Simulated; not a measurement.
# Lu2Br2O2, PBE: a self-consistent calculation at fixed positions

Program: an electronic-structure code (development build), plane waves with its own PAW datasets. The cell is strained, with displaced atoms. It was generated, and needn't be a real material.

## Input

Lengths are in Å, energies in eV and positions fractional. Keys for the starting density, mixing and convergence are left out.

```yaml
crystal:
  lattice:
    - [3.654885, 0.008403, 0.024097]
    - [0.008403, 3.832276, -0.044996]
    - [0.053473, -0.09985, 8.548186]
  atoms:
    - { symbol: Lu, position: [0.791945, 0.785522, 0.344598] }
    - { symbol: Lu, position: [0.233713, 0.219113, 0.644132] }
    - { symbol: Br, position: [0.287927, 0.256441, 0.173492] }
    - { symbol: Br, position: [0.701593, 0.747036, 0.836093] }
    - { symbol: O, position: [0.762481, 0.290268, 0.490128] }
    - { symbol: O, position: [0.288295, 0.756985, 0.522839] }
kpoints:
  mp_grid: { grid: [5, 5, 2], shift: [0.5, 0.5, 0.5] }
magnetization:
  spin_polarized: false
scf:
  occupations: { method: fermi_dirac }
  lower_state_search: "off"
hamiltonian:
  pseudopotentials: { kind: paw }
  xc: pbe
basis:
  ecutwfc: 420
```

## Result

- Free energy: -36176.9651 eV per cell, -6029.4942 eV per atom (its zero depends on the PAW datasets)
- Energy extrapolated to zero smearing: -36176.9651 eV per cell
- Valence electrons: 76
- k-points at the start of the run: 25
- Spin: not polarised

Electrons near each atom are the smooth valence density's integral over a sphere (radii in Å: Lu 1.40, Br 1.40, O 0.95). The spheres may overlap, only waves up to 11 Å⁻¹ are summed, and the values aren't ionic charges.

| Atom | Electrons |
|---|---|
| Lu 1 | 22.83 |
| Lu 2 | 23.05 |
| Br 3 | 6.14 |
| Br 4 | 6.12 |
| O 5 | 5.72 |
| O 6 | 5.73 |

Long-wave Fourier components of the smooth valence density, as its integral over the cell times exp(-iG·r), in electrons:

| h k l | d, Å | Re | Im |
|---|---|---|---|
| 0 0 1 | 8.546 | -33.2 | -0.62 |
| 0 0 2 | 4.273 | -6.47 | -1.40 |
| 0 1 0 | 3.832 | 6.72 | 0.03 |
| 1 0 0 | 3.655 | 3.98 | -0.51 |
| 0 1 -1 | 3.527 | -25.5 | 1.64 |
| 0 1 1 | 3.466 | 18.2 | 0.80 |
| 1 0 1 | 3.376 | 20.0 | -1.50 |
| 1 0 -1 | 3.345 | -27.9 | 4.18 |
| 0 1 -2 | 2.886 | 31.0 | -2.06 |
| 0 0 3 | 2.849 | 18.2 | 4.89 |
| 0 1 2 | 2.820 | -36.3 | -1.74 |
| 1 0 2 | 2.795 | -38.5 | 1.01 |
| 1 0 -2 | 2.760 | 34.2 | -3.98 |
| 1 1 0 | 2.651 | -25.5 | 0.17 |

This state isn't known to be the ground state.
